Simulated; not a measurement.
# TeCe2O2, PBE with spin-orbit coupling: a self-consistent calculation at fixed positions

Program: an electronic-structure code (development build), plane waves with its own PAW datasets. The cell is strained, with displaced atoms. It was generated, and needn't be a real material.

## Input

Lengths are in Å, energies in eV and positions fractional. Keys for the starting density, mixing and convergence are left out.

```yaml
crystal:
  lattice:
    - [0.004922, 4.166333, -0.016326]
    - [4.195575, 0.004922, 0.007848]
    - [2.087802, 2.111521, -6.726225]
  atoms:
    - { symbol: Te, position: [0.96265, 0.958812, 0.985223] }
    - { symbol: Ce, position: [0.3493, 0.396898, 0.299385], spin: 1, spin_axis: [0.28396, 0.28718, -0.91482] }
    - { symbol: Ce, position: [0.674338, 0.657222, 0.686085], spin: 1, spin_axis: [0.28396, 0.28718, -0.91482] }
    - { symbol: O, position: [0.184656, 0.744435, 0.574761] }
    - { symbol: O, position: [0.771572, 0.28631, 0.460258] }
kpoints:
  mp_grid: { grid: [5, 5, 3], shift: [0.0, 0.5, 0.0] }
magnetization:
  noncollinear: true
  spin_orbit: true
scf:
  occupations: { method: cold, width: 0.1634 }
hamiltonian:
  pseudopotentials: { kind: paw_fr }
  xc: pbe
basis:
  ecutwfc: 420
```

## Result

- Free energy: -21288.6232 eV per cell, -4257.7246 eV per atom (its zero depends on the PAW datasets)
- Energy extrapolated to zero smearing: -21288.6229 eV per cell
- Valence electrons: 52
- k-points at the start of the run: 75
- Spin: spinor wavefunctions
- Total spin moment of the cell: about (-0.2, 0.1, -1.0) μB

Electrons near each atom are the smooth valence density's integral over a sphere (radii in Å: Te 1.40, Ce 1.40, O 0.95). The spheres may overlap, only waves up to 11 Å⁻¹ are summed, and the values aren't ionic charges. The spin moments are the program's own, under a smooth weight round each atom that overlaps its neighbours', so an atom can show some of a neighbour's spin and they needn't add up to the total.

| Atom | Electrons | Spin moment (x, y, z), μB |
|---|---|---|
| Te 1 | 14.16 | 0.00, 0.00, 0.01 |
| Ce 2 | 9.29 | -0.11, 0.26, -0.49 |
| Ce 3 | 9.47 | -0.04, -0.16, -0.34 |
| O 4 | 5.70 | 0.00, -0.01, -0.01 |
| O 5 | 5.64 | 0.00, 0.00, 0.00 |

Long-wave Fourier components of the smooth valence density, as the integral over the cell of the density times exp(-iG·r), in electrons:

| h k l | d, Å | Re | Im |
|---|---|---|---|
| 0 0 1 | 6.722 | -3.18 | 2.22 |
| 0 1 0 | 4.009 | 0.82 | 4.71 |
| 0 1 1 | 4.001 | 2.70 | 5.30 |
| 1 0 1 | 3.988 | 3.70 | 4.01 |
| 1 0 0 | 3.971 | 7.19 | 3.69 |
| 0 0 2 | 3.361 | 9.06 | -0.47 |
| 0 1 -1 | 3.068 | 22.5 | -0.21 |
| 1 0 2 | 3.063 | 13.9 | 4.39 |
| 0 1 2 | 3.057 | 23.0 | 1.78 |
| 1 0 -1 | 3.039 | 13.3 | -1.09 |
| 1 1 1 | 2.960 | 7.59 | 3.93 |
| 1 -1 0 | 2.953 | 9.41 | -1.43 |
| 1 1 2 | 2.712 | 11.2 | 4.39 |
| 1 -1 1 | 2.712 | 15.5 | 1.45 |

This state isn't known to be the ground state. An open f shell has many self-consistent states, and a run often ends in a higher one.
